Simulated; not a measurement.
# Si2Ni, a composed functional: a self-consistent calculation at fixed positions

Program: an electronic-structure code (development build), plane waves with its own PAW datasets. The cell is a known structure type with other elements put in, then strained and with its atoms displaced. It was generated, and needn't be a real material.

## Input

Lengths are in Å, energies in eV and positions fractional. Keys for the starting density, mixing and convergence are left out.

```yaml
crystal:
  lattice:
    - [3.473385, 0.001789, 0.006838]
    - [-1.735143, 3.008261, -0.007677]
    - [0.007666, -0.005512, 3.901265]
  atoms:
    - { symbol: Si, position: [0.371131, 0.693129, 0.497239] }
    - { symbol: Si, position: [0.693737, 0.299116, 0.497292] }
    - { symbol: Ni, position: [0.954272, 0.960987, 0.969621] }
kpoints:
  mp_grid: { grid: [4, 4, 3], shift: [0, 0, 0] }
magnetization:
  spin_polarized: false
scf:
  occupations: { method: fermi_dirac }
hamiltonian:
  pseudopotentials: { kind: paw }
  xc: { exchange: pbesol, correlation: pbesol, exx: { coeff: 0.296 } }
basis:
  ecutwfc: 420
```

## Result

The hybrid ran on the mesh above. Its free energy and density were then corrected to a 6×6×5 mesh, by adding the change that a PBEsol run showed between the two meshes.

- Free energy: -7064.7378 eV per cell, -2354.9126 eV per atom (its zero depends on the PAW datasets)
- Valence electrons: 26
- k-points at the start of the run: 26
- Spin: not polarised

Electrons near each atom are the smooth valence density's integral over a sphere (radii in Å: Si 1.40, Ni 1.38). The spheres may overlap, only waves up to 11 Å⁻¹ are summed, and the values aren't ionic charges.

| Atom | Electrons |
|---|---|
| Si 1 | 4.44 |
| Si 2 | 4.44 |
| Ni 3 | 17.48 |

Long-wave Fourier components of the smooth valence density, as its integral over the cell times exp(-iG·r), in electrons:

| h k l | d, Å | Re | Im |
|---|---|---|---|
| 0 0 1 | 3.901 | 11.1 | 2.83 |
| 1 0 0 | 3.010 | 12.0 | 4.19 |
| 0 1 0 | 3.009 | 12.6 | 3.34 |
| 1 -1 0 | 3.007 | 12.3 | 0.94 |
| 1 -1 1 | 2.387 | 12.4 | 2.70 |
| 0 1 -1 | 2.386 | 12.3 | 0.64 |
| 1 0 1 | 2.385 | 11.2 | 5.50 |
| 1 0 -1 | 2.381 | 12.5 | 1.05 |
| 0 1 1 | 2.379 | 11.2 | 5.14 |
| 1 -1 -1 | 2.376 | 12.5 | -1.94 |
| 0 0 2 | 1.951 | 9.88 | 3.90 |
| 1 1 0 | 1.738 | 7.50 | 4.84 |
| 2 -1 0 | 1.737 | 8.48 | 3.19 |
| 1 -2 0 | 1.736 | 8.67 | -1.76 |

This state isn't known to be the ground state.
